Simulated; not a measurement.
# Ag2Mg2As2La3Tl, r2SCAN: a self-consistent calculation at fixed positions

Program: an electronic-structure code (development build), plane waves with its own PAW datasets. The cell is a stack of two films. It was generated, and needn't be a real material.

## Input

Lengths are in Å, energies in eV and positions fractional. Keys for the starting density, mixing and convergence are left out.

```yaml
crystal:
  lattice:
    - [4.633989, 0.119431, -0.000677]
    - [-0.142306, -5.811895, 0.140139]
    - [-0.001365, -0.237202, 9.616015]
  atoms:
    - { symbol: Ag, position: [0.836109, 0.869534, 0.119581] }
    - { symbol: Ag, position: [0.358159, 0.394835, 0.346681] }
    - { symbol: Mg, position: [0.409227, 0.662802, 0.115426] }
    - { symbol: Mg, position: [0.91389, 0.195432, 0.332198] }
    - { symbol: As, position: [0.321558, 0.156619, 0.138901] }
    - { symbol: As, position: [0.938831, 0.625295, 0.345938] }
    - { symbol: La, position: [0.996268, 0.258423, 0.599927] }
    - { symbol: La, position: [0.976612, 0.766246, 0.862208] }
    - { symbol: La, position: [0.461244, 0.210505, 0.839713] }
    - { symbol: Tl, position: [0.480725, 0.679465, 0.614091] }
kpoints:
  mp_grid: { grid: [4, 3, 2], shift: [0.0, 0.0, 0.5] }
magnetization:
  spin_polarized: false
scf:
  occupations: { method: fermi_dirac }
  lower_state_search: "off"
hamiltonian:
  pseudopotentials: { kind: paw }
  xc: r2scan
basis:
  ecutwfc: 500
```

## Result

- Free energy: -59040.4417 eV per cell, -5904.0442 eV per atom (its zero depends on the PAW datasets)
- Energy extrapolated to zero smearing: -59040.3255 eV per cell
- Valence electrons: 134
- k-points at the start of the run: 12
- Spin: not polarised

Electrons near each atom are the smooth valence density's integral over a sphere (radii in Å: Ag 1.40, Mg 1.40, As 1.40, La 1.40, Tl 1.40). The spheres may overlap, only waves up to 11 Å⁻¹ are summed, and the values aren't ionic charges.

| Atom | Electrons |
|---|---|
| Ag 1 | 18.35 |
| Ag 2 | 18.42 |
| Mg 3 | 9.17 |
| Mg 4 | 9.32 |
| As 5 | 14.16 |
| As 6 | 14.17 |
| La 7 | 8.38 |
| La 8 | 8.31 |
| La 9 | 8.32 |
| Tl 10 | 11.33 |

Long-wave Fourier components of the smooth valence density, as its integral over the cell times exp(-iG·r), in electrons:

| h k l | d, Å | Re | Im |
|---|---|---|---|
| 0 0 1 | 9.607 | 0.92 | -35.2 |
| 0 1 0 | 5.801 | -7.73 | 1.42 |
| 0 1 1 | 5.077 | 21.3 | 16.1 |
| 0 1 -1 | 4.862 | 29.3 | 7.15 |
| 0 0 2 | 4.804 | -15.1 | -5.93 |
| 1 0 0 | 4.630 | 1.73 | -7.23 |
| 1 0 1 | 4.173 | -7.91 | -4.93 |
| 1 0 -1 | 4.168 | -0.93 | 8.90 |
| 0 1 2 | 3.792 | 20.1 | -14.5 |
| 1 -1 0 | 3.711 | 31.3 | 4.03 |
| 0 1 -2 | 3.614 | -13.1 | 29.8 |
| 1 1 0 | 3.533 | -10.9 | 19.6 |
| 1 -1 -1 | 3.497 | 8.05 | 3.86 |
| 1 -1 1 | 3.427 | 8.28 | -30.4 |

This state isn't known to be the ground state.
